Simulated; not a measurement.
# Fe2Co4S8, a composed functional: a self-consistent calculation at fixed positions

Program: an electronic-structure code (development build), plane waves with its own PAW datasets. The cell is a known structure type with other elements put in, at an estimated volume. It was generated, and needn't be a real material.

## Input

Lengths are in Å, energies in eV and positions fractional. Keys for the starting density, mixing and convergence are left out.

```yaml
crystal:
  lattice:
    - [0.0, 4.68580539, 4.68580539]
    - [4.68580539, 0.0, 4.68580539]
    - [4.68580539, 4.68580539, 0.0]
  atoms:
    - { symbol: Fe, position: [0.125, 0.125, 0.125] }
    - { symbol: Fe, position: [0.875, 0.875, 0.875] }
    - { symbol: Co, position: [0.5, 0.5, 0.5] }
    - { symbol: Co, position: [0.0, 0.5, 0.5] }
    - { symbol: Co, position: [0.5, 0.5, 0.0] }
    - { symbol: Co, position: [0.5, 0.0, 0.5] }
    - { symbol: S, position: [0.259, 0.259, 0.259] }
    - { symbol: S, position: [0.277, 0.741, 0.741] }
    - { symbol: S, position: [0.259, 0.259, 0.723] }
    - { symbol: S, position: [0.741, 0.277, 0.741] }
    - { symbol: S, position: [0.723, 0.259, 0.259] }
    - { symbol: S, position: [0.741, 0.741, 0.741] }
    - { symbol: S, position: [0.259, 0.723, 0.259] }
    - { symbol: S, position: [0.741, 0.741, 0.277] }
kpoints:
  mp_grid: { grid: [4, 4, 4], shift: [0.0, 0.0, 0.0] }
magnetization:
  spin_polarized: false
scf:
  occupations: { method: fermi_dirac }
  lower_state_search: "off"
hamiltonian:
  pseudopotentials: { kind: paw }
  xc: { exchange: pbe, correlation: lda }
basis:
  ecutwfc: 420
```

## Result

- Free energy: -36992.3395 eV per cell, -2642.3100 eV per atom (its zero depends on the PAW datasets)
- Energy extrapolated to zero smearing: -36992.1451 eV per cell
- Valence electrons: 148
- k-points at the start of the run: 8
- Spin: not polarised

Electrons near each atom are the smooth valence density's integral over a sphere (radii in Å: Fe 1.40, Co 1.39, S 1.32). The spheres may overlap, only waves up to 11 Å⁻¹ are summed, and the values aren't ionic charges.

| Atom | Electrons |
|---|---|
| Fe 1 | 16.25 |
| Fe 2 | 16.25 |
| Co 3 | 17.30 |
| Co 4 | 17.30 |
| Co 5 | 17.30 |
| Co 6 | 17.30 |
| S 7 | 5.59 |
| S 8 | 5.59 |
| S 9 | 5.59 |
| S 10 | 5.59 |
| S 11 | 5.59 |
| S 12 | 5.59 |
| S 13 | 5.59 |
| S 14 | 5.59 |

Long-wave Fourier components of the smooth valence density, as its integral over the cell times exp(-iG·r), in electrons:

| h k l | d, Å | Re | Im |
|---|---|---|---|
| 0 0 1 | 5.411 | -13.6 | 0.00 |
| 0 1 0 | 5.411 | -13.6 | 0.00 |
| 1 0 0 | 5.411 | -13.6 | 0.00 |
| 1 1 1 | 5.411 | 13.6 | 0.00 |
| 1 2 1 | 3.313 | -24.4 | 0.00 |
| 2 1 1 | 3.313 | -24.4 | 0.00 |
| 0 1 -1 | 3.313 | 24.4 | 0.00 |
| 1 0 -1 | 3.313 | 24.4 | 0.00 |
| 1 1 2 | 3.313 | -24.4 | 0.00 |
| 1 -1 0 | 3.313 | 24.4 | 0.00 |
| 0 1 2 | 2.826 | -39.6 | 0.00 |
| 0 2 1 | 2.826 | -39.6 | 0.00 |
| 1 0 2 | 2.826 | -39.6 | 0.00 |
| 1 1 -1 | 2.826 | 39.6 | 0.00 |

This state isn't known to be the ground state.
